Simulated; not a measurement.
# Li4Cl8Cr2, PBE: a self-consistent calculation at fixed positions

Program: an electronic-structure code (development build), plane waves with its own PAW datasets. The cell is a crystal's, with a point defect. It was generated, and needn't be a real material.

## Input

Lengths are in Å, energies in eV and positions fractional. Keys for the starting density, mixing and convergence are left out.

```yaml
crystal:
  lattice:
    - [-7.189825, 0.160422, -0.049501]
    - [3.404903, -3.651484, 4.921127]
    - [-3.337279, 3.828877, 5.007298]
  atoms:
    - { symbol: Li, position: [0.749784, 0.813434, 0.81118] }
    - { symbol: Li, position: [0.250531, 0.186445, 0.185915] }
    - { symbol: Cl, position: [0.997251, 0.500768, 0.506135] }
    - { symbol: Li, position: [0.494489, 0.496513, 0.500928] }
    - { symbol: Cr, position: [0.494195, 0.993245, 0.502675] }
    - { symbol: Cr, position: [0.998279, 0.504265, 0.999703] }
    - { symbol: Cl, position: [0.001765, 0.258978, 0.75365] }
    - { symbol: Cl, position: [0.502496, 0.75435, 0.258458] }
    - { symbol: Cl, position: [0.010211, 0.742279, 0.245101] }
    - { symbol: Cl, position: [0.497832, 0.249494, 0.738621] }
    - { symbol: Cl, position: [0.006518, 0.267008, 0.250872] }
    - { symbol: Cl, position: [0.499441, 0.253062, 0.266946] }
    - { symbol: Cl, position: [0.995181, 0.73322, 0.752006] }
    - { symbol: Li, position: [0.503996, 0.750064, 0.735736] }
kpoints:
  mp_grid: { grid: [4, 3, 3], shift: [0.0, 0.5, 0.0] }
magnetization:
  spin_polarized: false
scf:
  occupations: { method: fermi_dirac }
  lower_state_search: "off"
hamiltonian:
  pseudopotentials: { kind: paw }
  xc: pbe
basis:
  ecutwfc: 420
```

## Result

- Free energy: -16212.5114 eV per cell, -1158.0365 eV per atom (its zero depends on the PAW datasets)
- Energy extrapolated to zero smearing: -16212.1744 eV per cell
- Valence electrons: 96
- k-points at the start of the run: 19
- Spin: not polarised

Electrons near each atom are the smooth valence density's integral over a sphere (radii in Å: Li 1.40, Cl 1.28, Cr 1.40). The spheres may overlap, only waves up to 11 Å⁻¹ are summed, and the values aren't ionic charges.

| Atom | Electrons |
|---|---|
| Li 1 | 3.06 |
| Li 2 | 3.69 |
| Cl 3 | 6.33 |
| Li 4 | 2.78 |
| Cr 5 | 13.03 |
| Cr 6 | 13.08 |
| Cl 7 | 6.22 |
| Cl 8 | 6.23 |
| Cl 9 | 6.22 |
| Cl 10 | 6.23 |
| Cl 11 | 6.29 |
| Cl 12 | 6.33 |
| Cl 13 | 6.33 |
| Li 14 | 2.70 |

Long-wave Fourier components of the smooth valence density, as its integral over the cell times exp(-iG·r), in electrons:

| h k l | d, Å | Re | Im |
|---|---|---|---|
| 0 0 1 | 5.998 | -7.61 | -2.97 |
| 1 -1 0 | 5.853 | -25.1 | -3.85 |
| 0 1 0 | 5.793 | -8.06 | -2.61 |
| 1 0 1 | 5.787 | 18.2 | 3.92 |
| 1 0 0 | 5.231 | 6.39 | -0.92 |
| 1 -1 1 | 5.034 | 6.37 | -0.36 |
| 0 1 1 | 4.961 | -15.4 | 0.29 |
| 1 -1 -1 | 3.663 | 2.79 | 0.05 |
| 0 1 -1 | 3.662 | -12.9 | 0.38 |
| 2 -1 1 | 3.593 | -20.5 | -0.28 |
| 1 0 2 | 3.563 | -2.80 | -0.01 |
| 1 1 1 | 3.539 | -2.74 | 0.21 |
| 1 -2 0 | 3.505 | 3.14 | 2.11 |
| 1 0 -1 | 3.181 | 22.7 | -1.63 |

This state isn't known to be the ground state.
